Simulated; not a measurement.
# InNd3, r2SCAN: a self-consistent calculation at fixed positions

Program: an electronic-structure code (development build), plane waves with its own PAW datasets. The cell matches entry 2310950 of the Crystallography Open Database, at 1.022 times its volume per atom.

## Input

Lengths are in Å, energies in eV and positions fractional. Keys for the starting density, mixing and convergence are left out.

```yaml
crystal:
  lattice:
    - [4.96462426, 0.0, 0.0]
    - [0.0, 4.96462426, 0.0]
    - [0.0, 0.0, 4.96462426]
  atoms:
    - { symbol: In, position: [0.0, 0.0, 0.0], spin: 0.0 }
    - { symbol: Nd, position: [0.0, 0.5, 0.5], spin: 3.0 }
    - { symbol: Nd, position: [0.5, 0.0, 0.5], spin: 3.0 }
    - { symbol: Nd, position: [0.5, 0.5, 0.0], spin: 3.0 }
kpoints:
  mp_grid: { grid: [4, 4, 4], shift: [0.0, 0.0, 0.0] }
magnetization:
  spin_polarized: true
scf:
  occupations: { method: fermi_dirac, width: 0.0576 }
hamiltonian:
  pseudopotentials: { kind: paw }
  xc: r2scan
basis:
  ecutwfc: 500
```

## Result

- Free energy: -27649.4766 eV per cell, -6912.3691 eV per atom (its zero depends on the PAW datasets)
- Energy extrapolated to zero smearing: -27649.4508 eV per cell
- Valence electrons: 55
- k-points at the start of the run: 36 (the crystal's symmetry wasn't imposed)
- Spin: collinear
- Total spin moment of the cell: about 12.0 μB

Electrons near each atom are the smooth valence density's integral over a sphere (radii in Å: In 1.40, Nd 1.40). The spheres may overlap, only waves up to 11 Å⁻¹ are summed, and the values aren't ionic charges. The spin moments are the program's own, from other spheres that don't overlap.

| Atom | Electrons | Spin moment, μB |
|---|---|---|
| In 1 | 11.53 | -0.18 |
| Nd 2 | 11.61 | 3.75 |
| Nd 3 | 11.61 | 3.75 |
| Nd 4 | 11.61 | 3.75 |

Long-wave Fourier components of the smooth valence density, as its integral over the cell times exp(-iG·r), in electrons:

| h k l | d, Å | Re | Im |
|---|---|---|---|
| 0 0 1 | 4.965 | 0.27 | 0.00 |
| 0 1 0 | 4.965 | 0.27 | 0.00 |
| 1 0 0 | 4.965 | 0.27 | 0.00 |
| 0 1 1 | 3.510 | 0.88 | 0.00 |
| 0 1 -1 | 3.510 | 0.88 | 0.00 |
| 1 0 1 | 3.510 | 0.88 | 0.00 |
| 1 0 -1 | 3.510 | 0.88 | 0.00 |
| 1 1 0 | 3.510 | 0.88 | 0.00 |
| 1 -1 0 | 3.510 | 0.88 | 0.00 |
| 1 1 1 | 2.866 | 25.7 | 0.00 |
| 1 1 -1 | 2.866 | 25.7 | 0.00 |
| 1 -1 1 | 2.866 | 25.7 | 0.00 |
| 1 -1 -1 | 2.866 | 25.7 | 0.00 |
| 0 0 2 | 2.482 | 21.3 | 0.00 |

This state isn't known to be the ground state. An open f shell has many self-consistent states, and a run often ends in a higher one.
